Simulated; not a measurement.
# CsSbF6, PBE: a self-consistent calculation at fixed positions

Program: an electronic-structure code (development build), plane waves with its own PAW datasets. The cell is strained, with displaced atoms. It was generated, and needn't be a real material.

## Input

Lengths are in Å, energies in eV and positions fractional. Keys for the starting density, mixing and convergence are left out.

```yaml
crystal:
  lattice:
    - [4.097515, 2.335324, 2.736391]
    - [-4.066121, 2.290267, 2.728669]
    - [-0.023323, -4.706107, 2.799246]
  atoms:
    - { symbol: Cs, position: [0.495507, 0.504432, 0.492294] }
    - { symbol: Sb, position: [0.004861, 0.004136, 0.003303] }
    - { symbol: F, position: [0.194754, 0.293284, 0.922079] }
    - { symbol: F, position: [0.917058, 0.18649, 0.279867] }
    - { symbol: F, position: [0.287224, 0.921284, 0.204484] }
    - { symbol: F, position: [0.803156, 0.702909, 0.079814] }
    - { symbol: F, position: [0.073652, 0.795434, 0.713597] }
    - { symbol: F, position: [0.718866, 0.08131, 0.806582] }
kpoints:
  mp_grid: { grid: [4, 4, 4], shift: [0.0, 0.0, 0.0] }
magnetization:
  spin_polarized: false
scf:
  occupations: { method: fermi_dirac }
  lower_state_search: "off"
hamiltonian:
  pseudopotentials: { kind: paw }
  xc: pbe
basis:
  ecutwfc: 420
```

## Result

- Free energy: -17009.2439 eV per cell, -2126.1555 eV per atom (its zero depends on the PAW datasets)
- Energy extrapolated to zero smearing: -17009.2439 eV per cell
- Valence electrons: 66
- k-points at the start of the run: 36
- Spin: not polarised

Electrons near each atom are the smooth valence density's integral over a sphere (radii in Å: Cs 1.40, Sb 1.40, F 0.96). The spheres may overlap, only waves up to 11 Å⁻¹ are summed, and the values aren't ionic charges.

| Atom | Electrons |
|---|---|
| Cs 1 | 6.68 |
| Sb 2 | 14.21 |
| F 3 | 6.74 |
| F 4 | 6.75 |
| F 5 | 6.72 |
| F 6 | 6.71 |
| F 7 | 6.70 |
| F 8 | 6.73 |

Long-wave Fourier components of the smooth valence density, as its integral over the cell times exp(-iG·r), in electrons:

| h k l | d, Å | Re | Im |
|---|---|---|---|
| 0 0 1 | 5.401 | 18.8 | -0.80 |
| 1 0 0 | 5.360 | 18.9 | -0.08 |
| 0 1 0 | 5.321 | 18.0 | 0.01 |
| 1 -1 0 | 4.082 | 15.3 | 0.29 |
| 1 0 -1 | 4.079 | 16.0 | -0.11 |
| 0 1 -1 | 4.040 | 14.7 | -0.24 |
| 0 1 1 | 3.582 | 13.2 | -1.62 |
| 1 0 1 | 3.579 | 14.1 | 0.65 |
| 1 1 0 | 3.531 | 13.9 | -0.09 |
| 1 -1 -1 | 3.268 | 12.0 | 0.80 |
| 1 -1 1 | 3.245 | 11.4 | -0.26 |
| 1 1 -1 | 3.208 | 12.4 | 0.03 |
| 1 1 1 | 2.754 | -20.2 | -1.22 |
| 0 0 2 | 2.700 | -1.69 | 0.01 |

This state isn't known to be the ground state.
